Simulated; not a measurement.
# HoCuGa3, r2SCAN: a self-consistent calculation at fixed positions

Program: an electronic-structure code (development build), plane waves with its own PAW datasets. The cell is a crystal's, with a point defect. It was generated, and needn't be a real material.

## Input

Lengths are in Å, energies in eV and positions fractional. Keys for the starting density, mixing and convergence are left out.

```yaml
crystal:
  lattice:
    - [0.003803, 4.199738, -0.062698]
    - [4.156174, 0.003803, -0.028327]
    - [2.115094, 2.179472, -5.129152]
  atoms:
    - { symbol: Ho, position: [0.134203, 0.119923, 0.746041] }
    - { symbol: Cu, position: [0.508368, 0.516912, 0.9671] }
    - { symbol: Ga, position: [0.870197, 0.382121, 0.247211] }
    - { symbol: Ga, position: [0.382542, 0.879301, 0.243699] }
    - { symbol: Ga, position: [0.743099, 0.738351, 0.51574] }
kpoints:
  mp_grid: { grid: [5, 5, 4], shift: [0.0, 0.5, 0.0] }
magnetization:
  spin_polarized: false
scf:
  occupations: { method: fermi_dirac }
  lower_state_search: standard
hamiltonian:
  pseudopotentials: { kind: paw }
  xc: r2scan
basis:
  ecutwfc: 500
```

## Result

- Free energy: -29332.3843 eV per cell, -5866.4769 eV per atom (its zero depends on the PAW datasets)
- Energy extrapolated to zero smearing: -29332.1824 eV per cell
- Valence electrons: 79
- k-points at the start of the run: 51
- Spin: not polarised

Electrons near each atom are the smooth valence density's integral over a sphere (radii in Å: Ho 1.40, Cu 1.40, Ga 1.40). The spheres may overlap, only waves up to 11 Å⁻¹ are summed, and the values aren't ionic charges.

| Atom | Electrons |
|---|---|
| Ho 1 | 18.87 |
| Cu 2 | 18.87 |
| Ga 3 | 12.30 |
| Ga 4 | 12.29 |
| Ga 5 | 12.50 |

Long-wave Fourier components of the smooth valence density, as its integral over the cell times exp(-iG·r), in electrons:

| h k l | d, Å | Re | Im |
|---|---|---|---|
| 0 0 1 | 5.082 | 5.86 | -0.27 |
| 1 0 1 | 3.922 | -4.62 | -1.63 |
| 0 1 1 | 3.865 | -5.57 | 0.06 |
| 1 0 0 | 3.840 | -6.67 | 0.01 |
| 0 1 0 | 3.828 | -5.47 | 1.41 |
| 1 1 1 | 2.956 | 18.8 | 1.13 |
| 1 -1 0 | 2.951 | 18.7 | -1.19 |
| 1 0 2 | 2.676 | -20.1 | 12.3 |
| 0 1 2 | 2.644 | -21.0 | 11.9 |
| 0 1 -1 | 2.608 | -20.0 | -12.7 |
| 1 0 -1 | 2.598 | -21.8 | -13.2 |
| 1 1 2 | 2.590 | 4.26 | 32.9 |
| 1 -1 1 | 2.565 | 4.61 | 33.1 |
| 0 0 2 | 2.541 | -7.98 | 2.25 |

This state isn't known to be the ground state.
